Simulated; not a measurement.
# InNGd3, PBE +U: a self-consistent calculation at fixed positions

Program: an electronic-structure code (development build), plane waves with its own PAW datasets. The cell is a slab in vacuum. It was generated, and needn't be a real material.

## Input

Lengths are in Å, energies in eV and positions fractional. Keys for the starting density, mixing and convergence are left out.

```yaml
crystal:
  lattice:
    - [5.024156, 0.0, 0.0]
    - [0.005846, 5.028436, 0.0]
    - [0.0, 0.0, 19.5975915]
  atoms:
    - { symbol: In, position: [0.997006, 0.996774, 0.43622477] }
    - { symbol: "N", position: [0.501644, 0.482334, 0.56627323] }
    - { symbol: Gd, position: [0.50848, 0.491097, 0.43372677], spin: 7.0 }
    - { symbol: Gd, position: [0.001632, 0.499165, 0.56234201], spin: 7.0 }
    - { symbol: Gd, position: [0.506172, 0.99049, 0.56594374], spin: 7.0 }
kpoints:
  mp_grid: { grid: [4, 4, 1], shift: [0.0, 0.5, 0.0] }
magnetization:
  spin_polarized: true
scf:
  occupations: { method: fermi_dirac }
  lower_state_search: "off"
hamiltonian:
  pseudopotentials: { kind: paw }
  xc: pbe
  hubbard:
    projectors: all-electron-ortho-atomic
    sites: [{ species: Gd, l: f, u: 7.84, j: 0.95 }]
efield:
  axis: 3
  dipole_correction: true
basis:
  ecutwfc: 420
```

## Result

- Free energy: -33979.1789 eV per cell, -6795.8358 eV per atom (its zero depends on the PAW datasets)
- Energy extrapolated to zero smearing: -33979.1245 eV per cell
- Valence electrons: 72
- k-points at the start of the run: 8
- Spin: collinear
- Total spin moment of the cell: about 22.4 μB

Electrons near each atom are the smooth valence density's integral over a sphere (radii in Å: In 1.40, N 1.02, Gd 1.40). The spheres may overlap, only waves up to 11 Å⁻¹ are summed, and the values aren't ionic charges. The spin moments are the program's own, from other spheres that don't overlap.

| Atom | Electrons | Spin moment, μB |
|---|---|---|
| In 1 | 11.39 | -0.05 |
| N 2 | 4.68 | -0.16 |
| Gd 3 | 15.55 | 7.07 |
| Gd 4 | 15.64 | 7.06 |
| Gd 5 | 15.63 | 7.05 |

Long-wave Fourier components of the smooth valence density, as its integral over the cell times exp(-iG·r), in electrons:

| h k l | d, Å | Re | Im |
|---|---|---|---|
| 0 0 1 | 19.598 | -65.1 | 3.72 |
| 0 0 2 | 9.799 | 46.6 | -6.62 |
| 0 0 3 | 6.532 | -21.8 | 8.16 |
| 0 1 0 | 5.028 | -7.99 | -0.30 |
| 1 0 0 | 5.024 | -7.94 | 1.41 |
| 0 0 4 | 4.899 | -2.98 | -8.18 |
| 0 1 1 | 4.871 | 7.01 | 0.24 |
| 0 1 -1 | 4.871 | 7.68 | 0.31 |
| 1 0 1 | 4.867 | 7.26 | -1.88 |
| 1 0 -1 | 4.867 | 6.87 | -0.67 |
| 0 1 2 | 4.474 | -4.93 | -0.04 |
| 0 1 -2 | 4.474 | -6.11 | -0.34 |
| 1 0 2 | 4.471 | -4.98 | 1.89 |
| 1 0 -2 | 4.471 | -4.30 | -0.07 |

This state isn't known to be the ground state.
